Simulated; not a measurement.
# Mo2I3Br2, LDA: a self-consistent calculation at fixed positions

Program: an electronic-structure code (development build), plane waves with its own PAW datasets. The cell is a known structure type with other elements put in, then strained and with its atoms displaced. It was generated, and needn't be a real material.

## Input

Lengths are in Å, energies in eV and positions fractional. Keys for the starting density, mixing and convergence are left out.

```yaml
crystal:
  lattice:
    - [0.043585, 4.285783, -0.02951]
    - [7.544389, -2.066762, 0.1173]
    - [2.585159, 0.073798, -6.785517]
  atoms:
    - { symbol: Mo, position: [0.137351, 0.290918, 0.669212], spin: 2, spin_axis: [1.0, 0.0, 0.0] }
    - { symbol: Mo, position: [0.82689, 0.692514, 0.346681], spin: 2, spin_axis: [-0.5, 0.86602, 0.0] }
    - { symbol: I, position: [0.013126, 0.000746, 0.006408] }
    - { symbol: Br, position: [0.406606, 0.776041, 0.819115] }
    - { symbol: Br, position: [0.614809, 0.212905, 0.149549] }
    - { symbol: I, position: [0.760679, 0.510862, 0.73633] }
    - { symbol: I, position: [0.233699, 0.47211, 0.264869] }
kpoints:
  mp_grid: { grid: [5, 3, 3], shift: [0.5, 0.0, 0.0] }
magnetization:
  noncollinear: true
  spin_orbit: false
scf:
  occupations: { method: fermi_dirac, width: 0.0923 }
hamiltonian:
  pseudopotentials: { kind: paw }
  xc: lda
basis:
  ecutwfc: 420
```

## Result

- Free energy: -37134.7657 eV per cell, -5304.9665 eV per atom (its zero depends on the PAW datasets)
- Energy extrapolated to zero smearing: -37134.6773 eV per cell
- Valence electrons: 93
- k-points at the start of the run: 23
- Spin: spinor wavefunctions
- Total spin moment of the cell: about (0.0, 0.0, 0.0) μB

Electrons near each atom are the smooth valence density's integral over a sphere (radii in Å: Mo 1.40, I 1.40, Br 1.40). The spheres may overlap, only waves up to 11 Å⁻¹ are summed, and the values aren't ionic charges. The spin moments are the program's own, under a smooth weight round each atom that overlaps its neighbours', so an atom can show some of a neighbour's spin and they needn't add up to the total.

| Atom | Electrons | Spin moment (x, y, z), μB |
|---|---|---|
| Mo 1 | 12.36 | 1.33, -0.78, 0.00 |
| Mo 2 | 12.34 | -1.35, 0.80, 0.00 |
| I 3 | 15.11 | 0.01, -0.01, 0.00 |
| Br 4 | 6.02 | -0.03, 0.02, 0.00 |
| Br 5 | 6.06 | 0.04, -0.03, 0.00 |
| I 6 | 15.09 | -0.01, 0.01, 0.00 |
| I 7 | 15.05 | 0.01, -0.01, 0.00 |

Long-wave Fourier components of the smooth valence density, as its integral over the cell times exp(-iG·r), in electrons:

| h k l | d, Å | Re | Im |
|---|---|---|---|
| 0 1 0 | 7.106 | -20.0 | -1.98 |
| 0 0 1 | 6.819 | 5.50 | 0.66 |
| 0 1 1 | 6.070 | 28.1 | -1.75 |
| 0 1 -1 | 4.246 | 13.8 | -1.11 |
| 1 0 0 | 4.119 | 18.6 | 0.71 |
| 1 -1 0 | 4.087 | 18.8 | 0.42 |
| 0 2 1 | 3.717 | 7.58 | -1.35 |
| 1 0 1 | 3.716 | -3.34 | -1.27 |
| 1 -1 -1 | 3.645 | -3.91 | 0.72 |
| 0 1 2 | 3.592 | 14.6 | -0.93 |
| 0 2 0 | 3.553 | 12.3 | 0.29 |
| 0 0 2 | 3.410 | -21.7 | -0.63 |
| 1 -1 1 | 3.381 | 9.19 | -2.30 |
| 1 0 -1 | 3.361 | 9.49 | -1.73 |

This state isn't known to be the ground state.
